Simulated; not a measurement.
# CuO4Gd2, PBE +U: a self-consistent calculation at fixed positions

Program: an electronic-structure code (development build), plane waves with its own PAW datasets. The cell matches entry 2020198 of the Crystallography Open Database, at 1.042 times its volume per atom.

## Input

Lengths are in Å, energies in eV and positions fractional. Keys for the starting density, mixing and convergence are left out.

```yaml
crystal:
  lattice:
    - [-1.97298271, 1.97298271, 6.02134857]
    - [1.97298271, -1.97298271, 6.02134857]
    - [1.97298271, 1.97298271, -6.02134857]
  atoms:
    - { symbol: Cu, position: [0.0, 0.0, 0.0] }
    - { symbol: O, position: [0.5, 0.0, 0.5] }
    - { symbol: O, position: [0.0, 0.5, 0.5] }
    - { symbol: O, position: [0.75, 0.25, 0.5] }
    - { symbol: O, position: [0.25, 0.75, 0.5] }
    - { symbol: Gd, position: [0.34916, 0.34916, 0.0] }
    - { symbol: Gd, position: [0.65084, 0.65084, 0.0] }
kpoints:
  mp_grid: { grid: [5, 5, 6], shift: [0.5, 0.5, 0.0] }
magnetization:
  spin_polarized: true
scf:
  occupations: { method: methfessel_paxton, width: 0.2731 }
hamiltonian:
  pseudopotentials: { kind: paw }
  xc: pbe
  hubbard:
    projectors: atomic
    sites:
      - { species: Cu, l: d, u: 5.25, j: 0.47 }
      - { species: Gd, l: f, u: 3.05, j: 0.59 }
basis:
  ecutwfc: 420
```

## Result

- Free energy: -27566.5915 eV per cell, -3938.0845 eV per atom (its zero depends on the PAW datasets)
- Energy extrapolated to zero smearing: -27566.5996 eV per cell
- Valence electrons: 79
- k-points at the start of the run: 76 (the crystal's symmetry wasn't imposed)
- Spin: collinear
- Total spin moment of the cell: about 0.0 μB

Electrons near each atom are the smooth valence density's integral over a sphere (radii in Å: Cu 1.40, O 0.95, Gd 1.40). The spheres may overlap, only waves up to 11 Å⁻¹ are summed, and the values aren't ionic charges. The spin moments are the program's own, from other spheres that don't overlap.

| Atom | Electrons | Spin moment, μB |
|---|---|---|
| Cu 1 | 18.99 | 0.00 |
| O 2 | 5.62 | 0.00 |
| O 3 | 5.62 | 0.00 |
| O 4 | 5.73 | 0.00 |
| O 5 | 5.73 | 0.00 |
| Gd 6 | 15.73 | -6.83 |
| Gd 7 | 15.73 | 6.83 |

Long-wave Fourier components of the smooth valence density, as its integral over the cell times exp(-iG·r), in electrons:

| h k l | d, Å | Re | Im |
|---|---|---|---|
| 1 1 -1 | 6.021 | 7.68 | 0.00 |
| 1 0 -1 | 3.750 | 1.40 | 0.00 |
| 0 1 -1 | 3.750 | 1.40 | 0.00 |
| 0 1 0 | 3.750 | 1.40 | 0.00 |
| 1 0 0 | 3.750 | 1.40 | 0.00 |
| 2 2 -2 | 3.011 | 16.0 | 0.00 |
| 2 1 -2 | 2.814 | 32.9 | 0.00 |
| 1 2 -2 | 2.814 | 32.9 | 0.00 |
| 1 2 -1 | 2.814 | 32.9 | 0.00 |
| 2 1 -1 | 2.814 | 32.9 | 0.00 |
| 1 -1 0 | 2.790 | 16.2 | 0.00 |
| 0 0 1 | 2.790 | 16.2 | 0.00 |
| 1 1 -2 | 2.532 | 7.84 | 0.00 |
| 2 0 -1 | 2.532 | 7.85 | 0.00 |

This state isn't known to be the ground state.
